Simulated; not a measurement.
# BaZrO3, PBE: a self-consistent calculation at fixed positions

Program: an electronic-structure code (development build), plane waves with its own PAW datasets. The cell is a known structure type with other elements put in, at an estimated volume. It was generated, and needn't be a real material.

## Input

Lengths are in Å, energies in eV and positions fractional. Keys for the starting density, mixing and convergence are left out.

```yaml
crystal:
  lattice:
    - [4.278365, 0.0, 0.0]
    - [0.0, 4.278365, 0.0]
    - [0.0, 0.0, 4.278365]
  atoms:
    - { symbol: Ba, position: [0.0, 0.0, 0.0] }
    - { symbol: Zr, position: [0.5, 0.5, 0.5] }
    - { symbol: O, position: [0.5, 0.5, 0.0] }
    - { symbol: O, position: [0.0, 0.5, 0.5] }
    - { symbol: O, position: [0.5, 0.0, 0.5] }
kpoints:
  mp_grid: { grid: [4, 4, 4], shift: [0.5, 0.5, 0.5] }
magnetization:
  spin_polarized: false
scf:
  occupations: { method: fermi_dirac, width: 0.0637 }
  lower_state_search: "off"
hamiltonian:
  pseudopotentials: { kind: paw }
  xc: pbe
basis:
  ecutwfc: 420
```

## Result

- Free energy: -11844.6591 eV per cell, -2368.9318 eV per atom (its zero depends on the PAW datasets)
- Energy extrapolated to zero smearing: -11844.6591 eV per cell
- Valence electrons: 40
- k-points at the start of the run: 4
- Spin: not polarised

Electrons near each atom are the smooth valence density's integral over a sphere (radii in Å: Ba 1.40, Zr 1.40, O 0.95). The spheres may overlap, only waves up to 11 Å⁻¹ are summed, and the values aren't ionic charges.

| Atom | Electrons |
|---|---|
| Ba 1 | 7.34 |
| Zr 2 | 10.24 |
| O 3 | 5.68 |
| O 4 | 5.68 |
| O 5 | 5.68 |

Long-wave Fourier components of the smooth valence density, as its integral over the cell times exp(-iG·r), in electrons:

| h k l | d, Å | Re | Im |
|---|---|---|---|
| 0 0 1 | 4.278 | -7.73 | 0.00 |
| 0 1 0 | 4.278 | -7.73 | 0.00 |
| 1 0 0 | 4.278 | -7.73 | 0.00 |
| 0 1 1 | 3.025 | 4.79 | 0.00 |
| 0 1 -1 | 3.025 | 4.79 | 0.00 |
| 1 0 1 | 3.025 | 4.79 | 0.00 |
| 1 0 -1 | 3.025 | 4.79 | 0.00 |
| 1 1 0 | 3.025 | 4.79 | 0.00 |
| 1 -1 0 | 3.025 | 4.79 | 0.00 |
| 1 1 1 | 2.470 | 9.32 | 0.00 |
| 1 1 -1 | 2.470 | 9.32 | 0.00 |
| 1 -1 1 | 2.470 | 9.32 | 0.00 |
| 1 -1 -1 | 2.470 | 9.32 | 0.00 |
| 0 0 2 | 2.139 | 14.9 | 0.00 |

This state isn't known to be the ground state.
